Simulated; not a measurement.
# Ni2CeCl6, r2SCAN: a self-consistent calculation at fixed positions

Program: an electronic-structure code (development build), plane waves with its own PAW datasets. The cell is disordered. It was generated, and needn't be a real material.

## Input

Lengths are in Å, energies in eV and positions fractional. Keys for the starting density, mixing and convergence are left out.

```yaml
crystal:
  lattice:
    - [6.227977, -1.453467, 0.739268]
    - [0.427527, 6.490452, 0.846648]
    - [-0.235647, 0.882494, 6.935487]
  atoms:
    - { symbol: Ni, position: [0.599755, 0.328708, 0.290735] }
    - { symbol: Ni, position: [0.940988, 0.609909, 0.939311] }
    - { symbol: Ce, position: [0.240932, 0.155157, 0.931691] }
    - { symbol: Cl, position: [0.112621, 0.197926, 0.427611] }
    - { symbol: Cl, position: [0.771552, 0.257704, 0.690537] }
    - { symbol: Cl, position: [0.75049, 0.70568, 0.547454] }
    - { symbol: Cl, position: [0.117038, 0.651916, 0.323305] }
    - { symbol: Cl, position: [0.347297, 0.833471, 0.597113] }
    - { symbol: Cl, position: [0.594144, 0.80605, 0.164486] }
kpoints:
  mp_grid: { grid: [3, 3, 3], shift: [0.5, 0.0, 0.0] }
magnetization:
  spin_polarized: false
scf:
  occupations: { method: fermi_dirac }
  lower_state_search: standard
hamiltonian:
  pseudopotentials: { kind: paw }
  xc: r2scan
basis:
  ecutwfc: 500
```

## Result

- Free energy: -24778.4909 eV per cell, -2753.1657 eV per atom (its zero depends on the PAW datasets)
- Energy extrapolated to zero smearing: -24778.0782 eV per cell
- Valence electrons: 90
- k-points at the start of the run: 14
- Spin: not polarised

Electrons near each atom are the smooth valence density's integral over a sphere (radii in Å: Ni 1.38, Ce 1.40, Cl 1.28). The spheres may overlap, only waves up to 11 Å⁻¹ are summed, and the values aren't ionic charges.

| Atom | Electrons |
|---|---|
| Ni 1 | 16.68 |
| Ni 2 | 16.74 |
| Ce 3 | 8.99 |
| Cl 4 | 6.07 |
| Cl 5 | 6.10 |
| Cl 6 | 5.98 |
| Cl 7 | 6.02 |
| Cl 8 | 6.02 |
| Cl 9 | 6.07 |

Long-wave Fourier components of the smooth valence density, as its integral over the cell times exp(-iG·r), in electrons:

| h k l | d, Å | Re | Im |
|---|---|---|---|
| 0 0 1 | 6.743 | 1.34 | -8.59 |
| 1 0 0 | 6.342 | 3.95 | 9.44 |
| 0 1 0 | 6.264 | -14.0 | -1.37 |
| 0 1 1 | 5.337 | -13.0 | 11.6 |
| 1 -1 0 | 4.875 | -8.33 | -27.0 |
| 1 0 1 | 4.851 | 15.3 | 14.4 |
| 1 0 -1 | 4.419 | 8.08 | -15.8 |
| 1 -1 -1 | 4.224 | 3.16 | -7.06 |
| 1 1 0 | 4.130 | -9.06 | -1.94 |
| 0 1 -1 | 4.087 | 2.38 | 0.68 |
| 1 1 1 | 3.957 | -11.2 | -8.05 |
| 1 -1 1 | 3.724 | -5.90 | -12.7 |
| 0 0 2 | 3.371 | 1.12 | 14.8 |
| 0 1 2 | 3.357 | 11.0 | 4.00 |

This state isn't known to be the ground state.
